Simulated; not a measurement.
# Se4Nd, PBE: a self-consistent calculation at fixed positions

Program: an electronic-structure code (development build), plane waves with its own PAW datasets. The cell is a crystal's, with a point defect. It was generated, and needn't be a real material.

## Input

Lengths are in Å, energies in eV and positions fractional. Keys for the starting density, mixing and convergence are left out.

```yaml
crystal:
  lattice:
    - [0.001194, 4.243231, 4.271646]
    - [4.228178, -0.011471, 4.284311]
    - [4.179807, 4.207525, 0.0369]
  atoms:
    - { symbol: Se, position: [0.601511, 0.665441, 0.620927] }
    - { symbol: Se, position: [0.17959, 0.677051, 0.577722] }
    - { symbol: Se, position: [0.600057, 0.54593, 0.155055] }
    - { symbol: Se, position: [0.665327, 0.127825, 0.595063] }
    - { symbol: Nd, position: [0.257507, 0.255868, 0.253453] }
kpoints:
  mp_grid: { grid: [4, 4, 4], shift: [0.0, 0.0, 0.5] }
magnetization:
  spin_polarized: false
scf:
  occupations: { method: fermi_dirac }
  lower_state_search: "off"
hamiltonian:
  pseudopotentials: { kind: paw }
  xc: pbe
basis:
  ecutwfc: 420
```

## Result

- Free energy: -29207.1880 eV per cell, -5841.4376 eV per atom (its zero depends on the PAW datasets)
- Energy extrapolated to zero smearing: -29206.8299 eV per cell
- Valence electrons: 78
- k-points at the start of the run: 32
- Spin: not polarised

Electrons near each atom are the smooth valence density's integral over a sphere (radii in Å: Se 1.40, Nd 1.40). The spheres may overlap, only waves up to 11 Å⁻¹ are summed, and the values aren't ionic charges.

| Atom | Electrons |
|---|---|
| Se 1 | 14.84 |
| Se 2 | 14.89 |
| Se 3 | 14.92 |
| Se 4 | 14.86 |
| Nd 5 | 11.41 |

Long-wave Fourier components of the smooth valence density, as its integral over the cell times exp(-iG·r), in electrons:

| h k l | d, Å | Re | Im |
|---|---|---|---|
| 0 1 0 | 4.914 | -16.9 | 8.05 |
| 1 1 1 | 4.896 | -15.7 | -8.42 |
| 1 0 0 | 4.894 | -23.5 | 5.62 |
| 0 0 1 | 4.839 | -25.6 | 2.21 |
| 1 1 0 | 4.259 | 8.98 | 0.24 |
| 1 0 1 | 4.231 | -6.69 | 0.82 |
| 0 1 1 | 4.203 | -18.5 | 0.07 |
| 2 1 1 | 3.010 | 6.31 | 8.14 |
| 1 2 1 | 3.009 | -0.20 | 5.65 |
| 1 -1 0 | 2.999 | 5.29 | 3.21 |
| 0 1 -1 | 2.993 | 6.55 | -14.0 |
| 1 0 -1 | 2.974 | 8.03 | -0.64 |
| 1 1 2 | 2.965 | 6.71 | -2.97 |
| 2 2 1 | 2.574 | -2.93 | -34.6 |

This state isn't known to be the ground state.
